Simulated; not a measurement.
# EuKS2, PBEsol with spin-orbit coupling: a self-consistent calculation at fixed positions

Program: an electronic-structure code (development build), plane waves with its own PAW datasets. The cell matches entry 2105800 of the Crystallography Open Database, at 0.983 times its volume per atom.

## Input

Lengths are in Å, energies in eV and positions fractional. Keys for the starting density, mixing and convergence are left out.

```yaml
crystal:
  lattice:
    - [2.03728434, 1.17622709, 7.2319642]
    - [-2.03728434, 1.17622709, 7.2319642]
    - [0.0, -2.35245418, 7.2319642]
  atoms:
    - { symbol: Eu, position: [0.5, 0.5, 0.5], spin: 7, spin_axis: [0.0, -0.30933, 0.95095] }
    - { symbol: K, position: [0.0, 0.0, 0.0] }
    - { symbol: S, position: [0.23536, 0.23536, 0.23536] }
    - { symbol: S, position: [0.76464, 0.76464, 0.76464] }
kpoints:
  mp_grid: { grid: [5, 5, 5], shift: [0.5, 0.5, 0.5] }
magnetization:
  noncollinear: true
  spin_orbit: true
scf:
  occupations: { method: fermi_dirac }
hamiltonian:
  pseudopotentials: { kind: paw_fr }
  xc: pbesol
basis:
  ecutwfc: 420
```

## Result

- Free energy: -11966.1286 eV per cell, -2991.5322 eV per atom (its zero depends on the PAW datasets)
- Energy extrapolated to zero smearing: -11966.0644 eV per cell
- Valence electrons: 38
- k-points at the start of the run: 39
- Spin: spinor wavefunctions
- Total spin moment of the cell: about (0.0, 0.0, 6.0) μB

Electrons near each atom are the smooth valence density's integral over a sphere (radii in Å: Eu 1.40, K 1.40, S 1.32). The spheres may overlap, only waves up to 11 Å⁻¹ are summed, and the values aren't ionic charges. The spin moments are the program's own, under a smooth weight round each atom that overlaps its neighbours', so an atom can show some of a neighbour's spin and they needn't add up to the total.

| Atom | Electrons | Spin moment (x, y, z), μB |
|---|---|---|
| Eu 1 | 14.74 | 0.00, 0.01, 5.95 |
| K 2 | 7.86 | 0.00, 0.00, -0.01 |
| S 3 | 5.34 | 0.00, 0.00, -0.12 |
| S 4 | 5.34 | 0.00, 0.00, -0.12 |

Long-wave Fourier components of the smooth valence density, as its integral over the cell times exp(-iG·r), in electrons:

| h k l | d, Å | Re | Im |
|---|---|---|---|
| 1 1 1 | 7.232 | -10.0 | 0.00 |
| 2 2 2 | 3.616 | 11.0 | 0.00 |
| 0 0 1 | 3.483 | -4.47 | 0.00 |
| 0 1 0 | 3.483 | -4.47 | 0.00 |
| 1 0 0 | 3.483 | -4.47 | 0.00 |
| 1 1 0 | 3.356 | 9.82 | 0.00 |
| 0 1 1 | 3.356 | 9.82 | 0.00 |
| 1 0 1 | 3.356 | 9.82 | 0.00 |
| 1 1 2 | 2.958 | 19.4 | 0.00 |
| 1 2 1 | 2.958 | 19.4 | 0.00 |
| 2 1 1 | 2.958 | 19.4 | 0.00 |
| 2 2 1 | 2.738 | -2.22 | 0.00 |
| 1 2 2 | 2.738 | -2.22 | 0.00 |
| 2 1 2 | 2.738 | -2.22 | 0.00 |

This state isn't known to be the ground state.
